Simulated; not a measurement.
# O2LiCu, a composed functional: a self-consistent calculation at fixed positions

Program: an electronic-structure code (development build), plane waves with its own PAW datasets. The cell is a known structure type with other elements put in, at an estimated volume. It was generated, and needn't be a real material.

## Input

Lengths are in Å, energies in eV and positions fractional. Keys for the starting density, mixing and convergence are left out.

```yaml
crystal:
  lattice:
    - [2.88855677, 0.0, 0.0]
    - [-1.44427789, 2.50156427, 0.0]
    - [0.0, -1.66770589, 4.78973719]
  atoms:
    - { symbol: O, position: [0.2416, 0.4832, 0.7248] }
    - { symbol: O, position: [0.7584, 0.5168, 0.2752] }
    - { symbol: Li, position: [0.0, 0.0, 0.0] }
    - { symbol: Cu, position: [0.5, 0.0, 0.5] }
kpoints:
  mp_grid: { grid: [7, 7, 4], shift: [0.0, 0.0, 0.5] }
magnetization:
  spin_polarized: false
scf:
  occupations: { method: fermi_dirac, width: 0.0847 }
  lower_state_search: "off"
hamiltonian:
  pseudopotentials: { kind: paw }
  xc: { exchange: slater, correlation: pbe }
basis:
  ecutwfc: 420
```

## Result

- Free energy: -7817.0316 eV per cell, -1954.2579 eV per atom (its zero depends on the PAW datasets)
- Energy extrapolated to zero smearing: -7816.9750 eV per cell
- Valence electrons: 34
- k-points at the start of the run: 56
- Spin: not polarised

Electrons near each atom are the smooth valence density's integral over a sphere (radii in Å: O 0.95, Li 1.40, Cu 1.40). The spheres may overlap, only waves up to 11 Å⁻¹ are summed, and the values aren't ionic charges.

| Atom | Electrons |
|---|---|
| O 1 | 5.55 |
| O 2 | 5.55 |
| Li 3 | 3.36 |
| Cu 4 | 19.48 |

Long-wave Fourier components of the smooth valence density, as its integral over the cell times exp(-iG·r), in electrons:

| h k l | d, Å | Re | Im |
|---|---|---|---|
| 0 0 1 | 4.790 | -16.1 | 0.00 |
| 1 -1 0 | 2.465 | -10.9 | 0.00 |
| 1 0 0 | 2.465 | -10.9 | 0.00 |
| 0 1 -1 | 2.465 | -10.9 | 0.00 |
| 0 0 2 | 2.395 | 7.53 | 0.00 |
| 1 -1 1 | 2.362 | 7.15 | 0.00 |
| 0 1 0 | 2.362 | 7.15 | 0.00 |
| 1 0 -1 | 2.362 | 7.15 | 0.00 |
| 1 0 1 | 2.053 | 19.0 | 0.00 |
| 1 -1 -1 | 2.053 | 19.0 | 0.00 |
| 0 1 -2 | 2.053 | 19.0 | 0.00 |
| 0 1 1 | 1.887 | -7.94 | 0.00 |
| 1 0 -2 | 1.887 | -7.94 | 0.00 |
| 1 -1 2 | 1.887 | -7.94 | 0.00 |

This state isn't known to be the ground state.
